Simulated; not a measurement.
# Si2Mo, r2SCAN: a self-consistent calculation at fixed positions

Program: an electronic-structure code (development build), plane waves with its own PAW datasets. The cell is a known structure type with other elements put in, then strained and with its atoms displaced. It was generated, and needn't be a real material.

## Input

Lengths are in Å, energies in eV and positions fractional. Keys for the starting density, mixing and convergence are left out.

```yaml
crystal:
  lattice:
    - [-0.10166, 3.222325, 0.045781]
    - [3.083596, -0.10166, -0.015606]
    - [1.509979, 1.504563, -3.917442]
  atoms:
    - { symbol: Si, position: [0.344575, 0.332632, 0.335638] }
    - { symbol: Si, position: [0.650855, 0.67583, 0.666688] }
    - { symbol: Mo, position: [0.987204, 0.992532, 0.020038] }
kpoints:
  mp_grid: { grid: [6, 6, 5], shift: [0.5, 0.5, 0.5] }
magnetization:
  spin_polarized: false
scf:
  occupations: { method: methfessel_paxton, width: 0.0101 }
  lower_state_search: "off"
hamiltonian:
  pseudopotentials: { kind: paw }
  xc: r2scan
basis:
  ecutwfc: 500
```

## Result

- Free energy: -6246.8719 eV per cell, -2082.2906 eV per atom (its zero depends on the PAW datasets)
- Energy extrapolated to zero smearing: -6246.8719 eV per cell
- Valence electrons: 22
- k-points at the start of the run: 90
- Spin: not polarised

Electrons near each atom are the smooth valence density's integral over a sphere (radii in Å: Si 1.40, Mo 1.40). The spheres may overlap, only waves up to 11 Å⁻¹ are summed, and the values aren't ionic charges.

| Atom | Electrons |
|---|---|
| Si 1 | 3.95 |
| Si 2 | 3.87 |
| Mo 3 | 13.14 |

Long-wave Fourier components of the smooth valence density, as its integral over the cell times exp(-iG·r), in electrons:

| h k l | d, Å | Re | Im |
|---|---|---|---|
| 0 0 1 | 3.931 | 7.77 | -1.24 |
| 1 0 0 | 3.006 | 6.55 | 0.62 |
| 1 0 1 | 2.948 | 6.79 | -0.35 |
| 0 1 1 | 2.875 | 6.42 | -0.56 |
| 0 1 0 | 2.858 | 6.49 | 0.38 |
| 1 -1 0 | 2.299 | 6.14 | 0.21 |
| 1 1 1 | 2.156 | 5.19 | 0.00 |
| 1 0 -1 | 2.060 | 4.52 | 0.92 |
| 1 -1 -1 | 2.008 | 4.28 | 0.71 |
| 1 0 2 | 2.005 | 4.19 | -0.72 |
| 0 1 2 | 2.004 | 4.19 | -0.86 |
| 0 1 -1 | 1.987 | 4.11 | 0.71 |
| 0 0 2 | 1.966 | 3.91 | -1.00 |
| 1 -1 1 | 1.962 | 4.14 | -0.40 |

This state isn't known to be the ground state.
